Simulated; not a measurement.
# HfLi2P6, r2SCAN: a self-consistent calculation at fixed positions

Program: an electronic-structure code (development build), plane waves with its own PAW datasets. The cell is disordered. It was generated, and needn't be a real material.

## Input

Lengths are in Å, energies in eV and positions fractional. Keys for the starting density, mixing and convergence are left out.

```yaml
crystal:
  lattice:
    - [5.278558, 0.051167, 0.442959]
    - [0.768311, 5.202391, -0.448461]
    - [-0.181361, 1.371663, 5.44485]
  atoms:
    - { symbol: Hf, position: [0.836186, 0.378372, 0.350314] }
    - { symbol: Li, position: [0.582967, 0.196438, 0.966217] }
    - { symbol: Li, position: [0.197599, 0.950158, 0.17881] }
    - { symbol: P, position: [0.645682, 0.896712, 0.391363] }
    - { symbol: P, position: [0.726357, 0.622771, 0.773704] }
    - { symbol: P, position: [0.203272, 0.544597, 0.995443] }
    - { symbol: P, position: [0.137473, 0.654251, 0.572946] }
    - { symbol: P, position: [0.350332, 0.286661, 0.386616] }
    - { symbol: P, position: [0.346613, 0.939782, 0.742223] }
kpoints:
  mp_grid: { grid: [4, 4, 3], shift: [0.5, 0.0, 0.0] }
magnetization:
  spin_polarized: false
scf:
  occupations: { method: fermi_dirac }
  lower_state_search: "off"
hamiltonian:
  pseudopotentials: { kind: paw }
  xc: r2scan
basis:
  ecutwfc: 500
```

## Result

- Free energy: -20697.6457 eV per cell, -2299.7384 eV per atom (its zero depends on the PAW datasets)
- Energy extrapolated to zero smearing: -20697.5864 eV per cell
- Valence electrons: 62
- k-points at the start of the run: 24
- Spin: not polarised

Electrons near each atom are the smooth valence density's integral over a sphere (radii in Å: Hf 1.40, Li 1.40, P 1.39). The spheres may overlap, only waves up to 11 Å⁻¹ are summed, and the values aren't ionic charges.

| Atom | Electrons |
|---|---|
| Hf 1 | 23.85 |
| Li 2 | 2.89 |
| Li 3 | 2.93 |
| P 4 | 4.64 |
| P 5 | 4.52 |
| P 6 | 4.55 |
| P 7 | 4.70 |
| P 8 | 4.77 |
| P 9 | 4.63 |

Long-wave Fourier components of the smooth valence density, as its integral over the cell times exp(-iG·r), in electrons:

| h k l | d, Å | Re | Im |
|---|---|---|---|
| 0 0 1 | 5.549 | -14.7 | -15.7 |
| 1 0 0 | 5.237 | 6.64 | 12.4 |
| 0 1 0 | 5.163 | -15.6 | -10.5 |
| 0 1 1 | 4.094 | -7.92 | 15.3 |
| 1 1 0 | 3.968 | 0.02 | -15.8 |
| 1 0 1 | 3.865 | 6.35 | -18.6 |
| 1 0 -1 | 3.754 | -17.9 | -1.83 |
| 0 1 -1 | 3.529 | 20.7 | -2.52 |
| 1 1 1 | 3.457 | -11.7 | 6.87 |
| 1 -1 0 | 3.441 | -21.0 | -7.87 |
| 1 1 -1 | 3.038 | 12.0 | 13.3 |
| 1 -1 -1 | 3.034 | 10.5 | -10.0 |
| 1 -1 1 | 2.826 | 5.36 | 12.4 |
| 0 0 2 | 2.774 | -4.41 | 17.2 |

This state isn't known to be the ground state.
